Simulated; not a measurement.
# SrRhF6, r2SCAN0: a self-consistent calculation at fixed positions

Program: an electronic-structure code (development build), plane waves with its own PAW datasets. The cell is a known structure type with other elements put in, at an estimated volume. It was generated, and needn't be a real material.

## Input

Lengths are in Å, energies in eV and positions fractional. Keys for the starting density, mixing and convergence are left out.

```yaml
crystal:
  lattice:
    - [2.671868, 4.627807, 0.0]
    - [-2.671868, 4.627807, 0.0]
    - [0.0, -3.085205, 4.810893]
  atoms:
    - { symbol: Sr, position: [0.5, 0.5, 0.5] }
    - { symbol: Rh, position: [0.0, 0.0, 0.0] }
    - { symbol: F, position: [0.2352, 0.8902, 0.7615] }
    - { symbol: F, position: [0.6361, 0.2352, 0.7615] }
    - { symbol: F, position: [0.8902, 0.6361, 0.7615] }
    - { symbol: F, position: [0.7648, 0.1098, 0.2385] }
    - { symbol: F, position: [0.3639, 0.7648, 0.2385] }
    - { symbol: F, position: [0.1098, 0.3639, 0.2385] }
kpoints:
  mp_grid: { grid: [2, 2, 2], shift: [0, 0, 0] }
magnetization:
  spin_polarized: false
scf:
  occupations: { method: fermi_dirac, width: 0.0932 }
hamiltonian:
  pseudopotentials: { kind: paw }
  xc: r2scan0
basis:
  ecutwfc: 500
```

## Result

The hybrid ran on the mesh above. Its free energy and density were then corrected to a 4×4×4 mesh, by adding the change that an r2SCAN run showed between the two meshes.

- Free energy: -14825.7558 eV per cell, -1853.2195 eV per atom (its zero depends on the PAW datasets)
- Valence electrons: 69
- k-points at the start of the run: 4
- Spin: not polarised

Electrons near each atom are the smooth valence density's integral over a sphere (radii in Å: Sr 1.40, Rh 1.40, F 0.96). The spheres may overlap, only waves up to 11 Å⁻¹ are summed, and the values aren't ionic charges.

| Atom | Electrons |
|---|---|
| Sr 1 | 8.49 |
| Rh 2 | 16.39 |
| F 3 | 6.75 |
| F 4 | 6.75 |
| F 5 | 6.75 |
| F 6 | 6.75 |
| F 7 | 6.75 |
| F 8 | 6.75 |

Long-wave Fourier components of the smooth valence density, as the integral over the cell of the density times exp(-iG·r), in electrons:

| h k l | d, Å | Re | Im |
|---|---|---|---|
| 0 0 1 | 4.811 | 9.29 | 0.00 |
| 1 0 0 | 4.407 | 9.01 | 0.00 |
| 1 1 -1 | 4.407 | 9.01 | 0.00 |
| 0 1 0 | 4.407 | 9.01 | 0.00 |
| 1 0 -1 | 3.896 | 23.3 | 0.00 |
| 1 1 0 | 3.896 | 23.3 | 0.00 |
| 0 1 -1 | 3.896 | 23.3 | 0.00 |
| 1 0 1 | 2.845 | 10.2 | 0.00 |
| 0 1 1 | 2.845 | 10.2 | 0.00 |
| 1 1 -2 | 2.845 | 10.2 | 0.00 |
| 1 -1 0 | 2.672 | -0.88 | 0.00 |
| 2 1 -1 | 2.672 | -0.88 | 0.00 |
| 1 2 -1 | 2.672 | -0.88 | 0.00 |
| 0 1 -2 | 2.449 | 3.53 | 0.00 |

A later search on this cell and these settings reached a state 30 meV per atom lower, so the state above isn't the ground state.
